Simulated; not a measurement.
# Rb2Pa2F12, PBE: a self-consistent calculation at fixed positions

Program: an electronic-structure code (development build), plane waves with its own PAW datasets. The cell is strained, with displaced atoms. It was generated, and needn't be a real material.

## Input

Lengths are in Å, energies in eV and positions fractional. Keys for the starting density, mixing and convergence are left out.

```yaml
crystal:
  lattice:
    - [3.850264, 5.80002, -0.076623]
    - [4.006191, -5.904382, -0.082993]
    - [0.116233, -0.003104, -6.048191]
  atoms:
    - { symbol: Rb, position: [0.25961, 0.759141, 0.547916] }
    - { symbol: Rb, position: [0.749642, 0.2607, 0.455614] }
    - { symbol: Pa, position: [0.496697, 0.001271, 0.004979] }
    - { symbol: Pa, position: [0.997201, 0.492586, 5.6e-05] }
    - { symbol: F, position: [0.424893, 0.573998, 0.848954] }
    - { symbol: F, position: [0.066593, 0.912785, 0.882271] }
    - { symbol: F, position: [0.567598, 0.417257, 0.152139] }
    - { symbol: F, position: [0.939604, 0.064886, 0.148969] }
    - { symbol: F, position: [0.672991, 0.922359, 0.771711] }
    - { symbol: F, position: [0.807694, 0.589808, 0.754123] }
    - { symbol: F, position: [0.928791, 0.682145, 0.234753] }
    - { symbol: F, position: [0.582845, 0.808599, 0.242301] }
    - { symbol: F, position: [0.316438, 0.067427, 0.26317] }
    - { symbol: F, position: [0.182936, 0.420606, 0.240297] }
    - { symbol: F, position: [0.080537, 0.328276, 0.763504] }
    - { symbol: F, position: [0.425647, 0.190332, 0.762364] }
kpoints:
  mp_grid: { grid: [3, 3, 3], shift: [0.0, 0.0, 0.5] }
magnetization:
  spin_polarized: false
scf:
  occupations: { method: fermi_dirac }
  lower_state_search: "off"
hamiltonian:
  pseudopotentials: { kind: paw }
  xc: pbe
basis:
  ecutwfc: 420
```

## Result

- Free energy: -43540.2142 eV per cell, -2721.2634 eV per atom (its zero depends on the PAW datasets)
- Energy extrapolated to zero smearing: -43540.1873 eV per cell
- Valence electrons: 128
- k-points at the start of the run: 14
- Spin: not polarised

Electrons near each atom are the smooth valence density's integral over a sphere (radii in Å: Rb 1.40, Pa 1.40, F 0.96). The spheres may overlap, only waves up to 11 Å⁻¹ are summed, and the values aren't ionic charges.

| Atom | Electrons |
|---|---|
| Rb 1 | 7.51 |
| Rb 2 | 7.50 |
| Pa 3 | 9.72 |
| Pa 4 | 9.71 |
| F 5 | 6.56 |
| F 6 | 6.55 |
| F 7 | 6.56 |
| F 8 | 6.54 |
| F 9 | 6.67 |
| F 10 | 6.61 |
| F 11 | 6.65 |
| F 12 | 6.63 |
| F 13 | 6.66 |
| F 14 | 6.65 |
| F 15 | 6.68 |
| F 16 | 6.65 |

Long-wave Fourier components of the smooth valence density, as the integral over the cell of the density times exp(-iG·r), in electrons:

| h k l | d, Å | Re | Im |
|---|---|---|---|
| 0 1 0 | 6.601 | -0.65 | 1.01 |
| 1 0 0 | 6.440 | -0.80 | -0.61 |
| 0 0 1 | 6.045 | 25.0 | -1.12 |
| 1 -1 0 | 5.851 | -11.8 | -1.24 |
| 0 1 1 | 4.534 | -1.05 | -0.74 |
| 1 0 1 | 4.480 | 2.33 | -1.38 |
| 0 1 -1 | 4.386 | 2.21 | 2.38 |
| 1 0 -1 | 4.338 | 1.39 | 1.80 |
| 1 -1 -1 | 4.205 | 7.88 | 1.25 |
| 1 -1 1 | 4.203 | 5.09 | -0.17 |
| 1 1 0 | 3.925 | -16.3 | -0.08 |
| 1 -2 0 | 3.531 | -0.01 | -2.55 |
| 2 -1 0 | 3.457 | 1.48 | 0.86 |
| 1 1 1 | 3.353 | -8.82 | 1.09 |

This state isn't known to be the ground state.
